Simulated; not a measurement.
# SmOs, HSE06: a self-consistent calculation at fixed positions

Program: an electronic-structure code (development build), plane waves with its own PAW datasets. The cell is a known structure type with other elements put in, at an estimated volume. It was generated, and needn't be a real material.

## Input

Lengths are in Å, energies in eV and positions fractional. Keys for the starting density, mixing and convergence are left out.

```yaml
crystal:
  lattice:
    - [0.0, 2.59509958, 2.59509958]
    - [2.59509958, 0.0, 2.59509958]
    - [2.59509958, 2.59509958, 0.0]
  atoms:
    - { symbol: Sm, position: [0.0, 0.0, 0.0], spin: 5.0 }
    - { symbol: Os, position: [0.5, 0.5, 0.5], spin: 2.0 }
kpoints:
  mp_grid: { grid: [6, 6, 6], shift: [0, 0, 0] }
magnetization:
  spin_polarized: true
scf:
  occupations: { method: cold, width: 0.0589 }
hamiltonian:
  pseudopotentials: { kind: paw }
  xc: hse06
basis:
  ecutwfc: 420
```

## Result

- Free energy: -19628.7679 eV per cell, -9814.3839 eV per atom (its zero depends on the PAW datasets)
- Energy extrapolated to zero smearing: -19628.7678 eV per cell
- Valence electrons: 32
- k-points at the start of the run: 16
- Spin: collinear
- Total spin moment of the cell: about 4.2 μB

Electrons near each atom are the smooth valence density's integral over a sphere (radii in Å: Sm 1.40, Os 1.40). The spheres may overlap, only waves up to 11 Å⁻¹ are summed, and the values aren't ionic charges. The spin moments are the program's own, from other spheres that don't overlap.

| Atom | Electrons | Spin moment, μB |
|---|---|---|
| Sm 1 | 14.46 | 4.93 |
| Os 2 | 15.39 | -0.76 |

Long-wave Fourier components of the smooth valence density, as its integral over the cell times exp(-iG·r), in electrons:

| h k l | d, Å | Re | Im |
|---|---|---|---|
| 0 1 0 | 2.997 | -0.55 | 0.00 |
| 1 0 0 | 2.997 | -0.55 | 0.00 |
| 1 1 1 | 2.997 | -0.55 | 0.00 |
| 0 0 1 | 2.997 | -0.55 | 0.00 |
| 0 1 1 | 2.595 | 15.1 | 0.00 |
| 1 0 1 | 2.595 | 15.1 | 0.00 |
| 1 1 0 | 2.595 | 15.1 | 0.00 |
| 1 2 1 | 1.835 | 8.47 | 0.00 |
| 1 -1 0 | 1.835 | 8.49 | 0.00 |
| 2 1 1 | 1.835 | 8.49 | 0.00 |
| 0 1 -1 | 1.835 | 8.49 | 0.00 |
| 1 0 -1 | 1.835 | 8.47 | 0.00 |
| 1 1 2 | 1.835 | 8.49 | 0.00 |
| 0 2 1 | 1.565 | -0.03 | 0.00 |

This state isn't known to be the ground state. A hybrid can settle in a wrong state on a partly filled d or f shell, so these values are doubtful.
